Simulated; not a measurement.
# Tm2Cd4, PBE: a self-consistent calculation at fixed positions

Program: an electronic-structure code (development build), plane waves with its own PAW datasets. The cell is disordered. It was generated, and needn't be a real material.

## Input

Lengths are in Å, energies in eV and positions fractional. Keys for the starting density, mixing and convergence are left out.

```yaml
crystal:
  lattice:
    - [4.911779, 0.433411, -0.216042]
    - [1.53749, 5.150957, 0.142244]
    - [1.011852, -0.43962, 6.240473]
  atoms:
    - { symbol: Tm, position: [0.419247, 0.695947, 0.848821] }
    - { symbol: Tm, position: [0.90757, 0.84386, 0.512152] }
    - { symbol: Cd, position: [0.144246, 0.265578, 0.660941] }
    - { symbol: Cd, position: [0.374136, 0.016013, 0.260355] }
    - { symbol: Cd, position: [0.773294, 0.117007, 0.957115] }
    - { symbol: Cd, position: [0.559307, 0.42452, 0.402879] }
kpoints:
  mp_grid: { grid: [4, 4, 3], shift: [0.0, 0.0, 0.0] }
magnetization:
  spin_polarized: false
scf:
  occupations: { method: fermi_dirac }
  lower_state_search: "off"
hamiltonian:
  pseudopotentials: { kind: paw }
  xc: pbe
basis:
  ecutwfc: 420
```

## Result

- Free energy: -58841.0988 eV per cell, -9806.8498 eV per atom (its zero depends on the PAW datasets)
- Energy extrapolated to zero smearing: -58840.7104 eV per cell
- Valence electrons: 126
- k-points at the start of the run: 26
- Spin: not polarised

Electrons near each atom are the smooth valence density's integral over a sphere (radii in Å: Tm 1.40, Cd 1.40). The spheres may overlap, only waves up to 11 Å⁻¹ are summed, and the values aren't ionic charges.

| Atom | Electrons |
|---|---|
| Tm 1 | 20.88 |
| Tm 2 | 20.93 |
| Cd 3 | 18.89 |
| Cd 4 | 18.85 |
| Cd 5 | 18.83 |
| Cd 6 | 18.83 |

Long-wave Fourier components of the smooth valence density, as its integral over the cell times exp(-iG·r), in electrons:

| h k l | d, Å | Re | Im |
|---|---|---|---|
| 0 0 1 | 6.295 | -16.8 | 10.2 |
| 0 1 0 | 4.997 | 17.2 | -3.34 |
| 1 0 0 | 4.559 | -15.1 | -1.23 |
| 1 1 0 | 4.236 | 16.4 | -0.84 |
| 0 1 -1 | 3.988 | 13.6 | 8.98 |
| 1 0 1 | 3.914 | -9.47 | 19.1 |
| 0 1 1 | 3.844 | 4.28 | -10.7 |
| 1 1 1 | 3.644 | 17.3 | -5.18 |
| 1 0 -1 | 3.505 | -18.3 | -13.1 |
| 1 1 -1 | 3.397 | 9.78 | -16.6 |
| 0 0 2 | 3.147 | 7.62 | 22.2 |
| 1 -1 0 | 2.880 | 14.2 | 9.13 |
| 1 0 2 | 2.743 | 9.16 | 3.40 |
| 1 -1 1 | 2.719 | -69.4 | 36.0 |

This state isn't known to be the ground state.
